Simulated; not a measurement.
# PrTe, PBE: a self-consistent calculation at fixed positions

Program: an electronic-structure code (development build), plane waves with its own PAW datasets. The cell is strained, with displaced atoms. It was generated, and needn't be a real material.

## Input

Lengths are in Å, energies in eV and positions fractional. Keys for the starting density, mixing and convergence are left out.

```yaml
crystal:
  lattice:
    - [-0.069802, 3.132279, 3.135571]
    - [3.057187, -0.014395, 3.080164]
    - [3.039942, 3.059627, 0.00285]
  atoms:
    - { symbol: Pr, position: [0.080419, 0.969591, 0.025045], spin: 2, spin_axis: [1.0, 0.0, 0.0] }
    - { symbol: Te, position: [0.495918, 0.594625, 0.469128] }
kpoints:
  mp_grid: { grid: [5, 5, 5], shift: [0.0, 0.0, 0.0] }
magnetization:
  noncollinear: true
  spin_orbit: false
  spin_spiral: { q: [0.0, 0.0, 0.0] }
scf:
  occupations: { method: gaussian, width: 0.1243 }
hamiltonian:
  pseudopotentials: { kind: paw }
  xc: pbe
basis:
  ecutwfc: 420
```

## Result

- Free energy: -13916.5399 eV per cell, -6958.2699 eV per atom (its zero depends on the PAW datasets)
- Energy extrapolated to zero smearing: -13916.5214 eV per cell
- Valence electrons: 29
- k-points at the start of the run: 63
- Spin: spinor wavefunctions

Electrons near each atom are the smooth valence density's integral over a sphere (radii in Å: Pr 1.40, Te 1.40). The spheres may overlap, only waves up to 11 Å⁻¹ are summed, and the values aren't ionic charges. The spin moments are the program's own, under a smooth weight round each atom that overlaps its neighbours', so an atom can show some of a neighbour's spin and they needn't add up to the total. Each is in the spiral's frame at its atom.

| Atom | Electrons | Spin moment (x, y, z), μB |
|---|---|---|
| Pr 1 | 10.63 | 2.13, 0.00, 0.00 |
| Te 2 | 14.40 | 0.00, 0.00, 0.00 |

Long-wave Fourier components of the smooth valence density, as its integral over the cell times exp(-iG·r), in electrons:

| h k l | d, Å | Re | Im |
|---|---|---|---|
| 1 0 0 | 3.653 | -4.71 | -3.80 |
| 0 1 0 | 3.567 | -2.07 | 7.44 |
| 1 1 1 | 3.545 | -3.82 | 0.78 |
| 0 0 1 | 3.541 | -3.69 | -3.18 |
| 1 1 0 | 3.106 | 13.8 | -7.07 |
| 1 0 1 | 3.102 | 14.1 | -1.53 |
| 0 1 1 | 3.082 | 14.7 | -3.55 |
| 1 -1 0 | 2.217 | 8.05 | 1.87 |
| 2 1 1 | 2.215 | 8.21 | -5.02 |
| 1 0 -1 | 2.206 | 9.75 | -2.24 |
| 0 1 -1 | 2.175 | 7.62 | -3.66 |
| 1 2 1 | 2.170 | 6.76 | -6.36 |
| 1 1 2 | 2.156 | 8.91 | -2.97 |
| 2 0 1 | 1.897 | -4.48 | -3.31 |

This state isn't known to be the ground state. An open f shell has many self-consistent states, and a run often ends in a higher one.
